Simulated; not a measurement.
# Sr2F2Hf2As2, r2SCAN: a self-consistent calculation at fixed positions

Program: an electronic-structure code (development build), plane waves with its own PAW datasets. The cell is a known structure type with other elements put in, at an estimated volume. It was generated, and needn't be a real material.

## Input

Lengths are in Å, energies in eV and positions fractional. Keys for the starting density, mixing and convergence are left out.

```yaml
crystal:
  lattice:
    - [4.23446, 0.0, 0.0]
    - [0.0, 4.23446, 0.0]
    - [0.0, 0.0, 9.464954]
  atoms:
    - { symbol: Sr, position: [0.25, 0.25, 0.3424] }
    - { symbol: Sr, position: [0.75, 0.75, 0.6576] }
    - { symbol: F, position: [0.25, 0.75, 0.5] }
    - { symbol: F, position: [0.75, 0.25, 0.5] }
    - { symbol: Hf, position: [0.25, 0.75, 0.0] }
    - { symbol: Hf, position: [0.75, 0.25, 0.0] }
    - { symbol: As, position: [0.75, 0.75, 0.1642] }
    - { symbol: As, position: [0.25, 0.25, 0.8358] }
kpoints:
  mp_grid: { grid: [4, 4, 2], shift: [0.0, 0.0, 0.5] }
magnetization:
  spin_polarized: false
scf:
  occupations: { method: fermi_dirac }
  lower_state_search: "off"
hamiltonian:
  pseudopotentials: { kind: paw }
  xc: r2scan
basis:
  ecutwfc: 500
```

## Result

- Free energy: -49936.4644 eV per cell, -6242.0580 eV per atom (its zero depends on the PAW datasets)
- Energy extrapolated to zero smearing: -49936.4037 eV per cell
- Valence electrons: 116
- k-points at the start of the run: 6
- Spin: not polarised

Electrons near each atom are the smooth valence density's integral over a sphere (radii in Å: Sr 1.40, F 0.96, Hf 1.40, As 1.40). The spheres may overlap, only waves up to 11 Å⁻¹ are summed, and the values aren't ionic charges.

| Atom | Electrons |
|---|---|
| Sr 1 | 7.97 |
| Sr 2 | 7.97 |
| F 3 | 6.73 |
| F 4 | 6.73 |
| Hf 5 | 24.25 |
| Hf 6 | 24.25 |
| As 7 | 14.47 |
| As 8 | 14.47 |

Long-wave Fourier components of the smooth valence density, as its integral over the cell times exp(-iG·r), in electrons:

| h k l | d, Å | Re | Im |
|---|---|---|---|
| 0 0 1 | 9.465 | 40.7 | 0.00 |
| 0 0 2 | 4.732 | 38.9 | 0.00 |
| 0 1 1 | 3.865 | 10.1 | 0.00 |
| 0 1 -1 | 3.865 | -10.1 | 0.00 |
| 1 0 1 | 3.865 | 10.1 | 0.00 |
| 1 0 -1 | 3.865 | -10.1 | 0.00 |
| 0 1 2 | 3.156 | 27.3 | 0.00 |
| 0 1 -2 | 3.156 | -27.3 | 0.00 |
| 1 0 2 | 3.156 | 27.3 | 0.00 |
| 1 0 -2 | 3.156 | -27.3 | 0.00 |
| 0 0 3 | 3.155 | 13.4 | 0.00 |
| 1 1 0 | 2.994 | 16.2 | 0.00 |
| 1 -1 0 | 2.994 | -16.2 | 0.00 |
| 1 1 1 | 2.855 | 17.5 | 0.00 |

This state isn't known to be the ground state.
